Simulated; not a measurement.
# Ru6W2, r2SCAN +U with spin-orbit coupling: a self-consistent calculation at fixed positions

Program: an electronic-structure code (development build), plane waves with its own PAW datasets. The cell is a known structure type with other elements put in, at an estimated volume. It was generated, and needn't be a real material.

## Input

Lengths are in Å, energies in eV and positions fractional. Keys for the starting density, mixing and convergence are left out.

```yaml
crystal:
  lattice:
    - [5.475461, 0.0, 0.0]
    - [-2.73773, 4.741892, 0.0]
    - [0.0, 0.0, 4.373594]
  atoms:
    - { symbol: Ru, position: [0.833, 0.666, 0.25], spin: 2, spin_axis: [0.0, 0.0, 1.0] }
    - { symbol: Ru, position: [0.167, 0.833, 0.75], spin: 2, spin_axis: [0.0, 0.0, 1.0] }
    - { symbol: Ru, position: [0.334, 0.167, 0.25], spin: 2, spin_axis: [0.0, 0.0, 1.0] }
    - { symbol: Ru, position: [0.167, 0.334, 0.75], spin: 2, spin_axis: [0.0, 0.0, 1.0] }
    - { symbol: Ru, position: [0.833, 0.167, 0.25], spin: 2, spin_axis: [0.0, 0.0, 1.0] }
    - { symbol: Ru, position: [0.666, 0.833, 0.75], spin: 2, spin_axis: [0.0, 0.0, 1.0] }
    - { symbol: W, position: [0.3333, 0.6667, 0.25], spin: 1, spin_axis: [0.0, 0.0, 1.0] }
    - { symbol: W, position: [0.6666, 0.3333, 0.75], spin: 1, spin_axis: [0.0, 0.0, 1.0] }
kpoints:
  mp_grid: { grid: [4, 4, 4], shift: [0.0, 0.0, 0.0] }
magnetization:
  noncollinear: true
  spin_orbit: true
scf:
  occupations: { method: fermi_dirac }
hamiltonian:
  pseudopotentials: { kind: paw_fr }
  xc: r2scan
  hubbard:
    projectors: all-electron-ortho-atomic
    sites: [{ species: Ru, l: d, u_eff: 2.17 }]
basis:
  ecutwfc: 500
```

## Result

- Free energy: -56039.2789 eV per cell, -7004.9099 eV per atom (its zero depends on the PAW datasets)
- Energy extrapolated to zero smearing: -56039.1408 eV per cell
- Valence electrons: 124
- k-points at the start of the run: 30
- Spin: spinor wavefunctions
- Total spin moment of the cell: about (0.0, 0.0, 0.2) μB

Electrons near each atom are the smooth valence density's integral over a sphere (radii in Å: Ru 1.40, W 1.40). The spheres may overlap, only waves up to 11 Å⁻¹ are summed, and the values aren't ionic charges. The spin moments are the program's own, under a smooth weight round each atom that overlaps its neighbours', so an atom can show some of a neighbour's spin and they needn't add up to the total.

| Atom | Electrons | Spin moment (x, y, z), μB |
|---|---|---|
| Ru 1 | 15.48 | 0.00, 0.00, 0.04 |
| Ru 2 | 15.48 | 0.00, 0.00, 0.04 |
| Ru 3 | 15.48 | 0.00, 0.00, 0.04 |
| Ru 4 | 15.48 | 0.00, 0.00, 0.04 |
| Ru 5 | 15.48 | 0.00, 0.00, 0.04 |
| Ru 6 | 15.48 | 0.00, 0.00, 0.04 |
| W 7 | 12.56 | 0.00, 0.00, -0.02 |
| W 8 | 12.56 | 0.00, 0.00, -0.02 |

Eigenvalues of the Hubbard occupation matrices (spin and orbital together):

- Ru 1 4d: 0.67 0.67 0.68 0.69 0.69 0.69 0.80 0.80 0.81 0.82
- Ru 2 4d: 0.67 0.67 0.68 0.69 0.69 0.69 0.80 0.80 0.81 0.82
- Ru 3 4d: 0.67 0.67 0.68 0.69 0.69 0.69 0.80 0.80 0.81 0.82
- Ru 4 4d: 0.67 0.67 0.68 0.69 0.69 0.69 0.80 0.80 0.81 0.82
- Ru 5 4d: 0.67 0.67 0.68 0.69 0.69 0.69 0.80 0.80 0.81 0.82
- Ru 6 4d: 0.67 0.67 0.68 0.69 0.69 0.69 0.80 0.80 0.81 0.82

Long-wave Fourier components of the smooth valence density, as its integral over the cell times exp(-iG·r), in electrons:

| h k l | d, Å | Re | Im |
|---|---|---|---|
| 0 1 0 | 4.742 | 2.15 | 0.00 |
| 1 0 0 | 4.742 | 2.15 | 0.00 |
| 1 -1 0 | 4.742 | 2.15 | 0.00 |
| 0 1 1 | 3.215 | -4.28 | 0.00 |
| 0 1 -1 | 3.215 | 4.28 | 0.00 |
| 1 0 1 | 3.215 | 4.28 | 0.00 |
| 1 0 -1 | 3.215 | -4.28 | 0.00 |
| 1 -1 1 | 3.215 | -4.28 | 0.00 |
| 1 -1 -1 | 3.215 | 4.28 | 0.00 |
| 1 -2 0 | 2.738 | -4.60 | 0.00 |
| 1 1 0 | 2.738 | -4.60 | 0.00 |
| 2 -1 0 | 2.738 | -4.60 | 0.01 |
| 0 2 0 | 2.371 | -27.5 | 0.00 |
| 2 0 0 | 2.371 | -27.5 | 0.00 |

This state isn't known to be the ground state.
